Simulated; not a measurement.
# GaOs3N, PBEsol: a self-consistent calculation at fixed positions

Program: an electronic-structure code (development build), plane waves with its own PAW datasets. The cell is a known structure type with other elements put in, then strained and with its atoms displaced. It was generated, and needn't be a real material.

## Input

Lengths are in Å, energies in eV and positions fractional. Keys for the starting density, mixing and convergence are left out.

```yaml
crystal:
  lattice:
    - [3.973337, -0.068418, 0.092051]
    - [-0.068418, 3.877364, 0.037971]
    - [0.092051, 0.037971, 3.877589]
  atoms:
    - { symbol: Ga, position: [0.989863, 0.01059, 0.018781] }
    - { symbol: Os, position: [0.997413, 0.504208, 0.493315] }
    - { symbol: Os, position: [0.501438, 0.993865, 0.512536] }
    - { symbol: Os, position: [0.503671, 0.496435, 0.998092] }
    - { symbol: "N", position: [0.492852, 0.508107, 0.507315] }
kpoints:
  mp_grid: { grid: [5, 5, 5], shift: [0.5, 0.5, 0.5] }
magnetization:
  spin_polarized: false
scf:
  occupations: { method: fermi_dirac, width: 0.0128 }
  lower_state_search: "off"
hamiltonian:
  pseudopotentials: { kind: paw }
  xc: pbesol
basis:
  ecutwfc: 420
```

## Result

- Free energy: -37871.3844 eV per cell, -7574.2769 eV per atom (its zero depends on the PAW datasets)
- Energy extrapolated to zero smearing: -37871.3836 eV per cell
- Valence electrons: 66
- k-points at the start of the run: 63
- Spin: not polarised

Electrons near each atom are the smooth valence density's integral over a sphere (radii in Å: Ga 1.40, Os 1.40, N 1.02). The spheres may overlap, only waves up to 11 Å⁻¹ are summed, and the values aren't ionic charges.

| Atom | Electrons |
|---|---|
| Ga 1 | 12.39 |
| Os 2 | 15.47 |
| Os 3 | 15.61 |
| Os 4 | 15.61 |
| N 5 | 5.72 |

Long-wave Fourier components of the smooth valence density, as its integral over the cell times exp(-iG·r), in electrons:

| h k l | d, Å | Re | Im |
|---|---|---|---|
| 1 0 0 | 3.968 | -4.86 | 1.05 |
| 0 1 0 | 3.875 | -4.73 | 0.00 |
| 0 0 1 | 3.874 | -4.73 | -0.48 |
| 1 0 1 | 2.840 | 3.17 | -1.66 |
| 1 -1 0 | 2.823 | 3.13 | 1.11 |
| 0 1 1 | 2.769 | 3.09 | -1.73 |
| 1 1 0 | 2.724 | 3.30 | -0.21 |
| 0 1 -1 | 2.712 | 3.32 | -1.19 |
| 1 0 -1 | 2.708 | 3.14 | 2.91 |
| 1 -1 1 | 2.302 | 24.5 | -0.53 |
| 1 1 1 | 2.280 | 24.2 | -0.81 |
| 1 -1 -1 | 2.262 | 23.8 | 1.32 |
| 1 1 -1 | 2.181 | 22.7 | 1.01 |
| 2 0 0 | 1.984 | 24.0 | 0.92 |

This state isn't known to be the ground state.
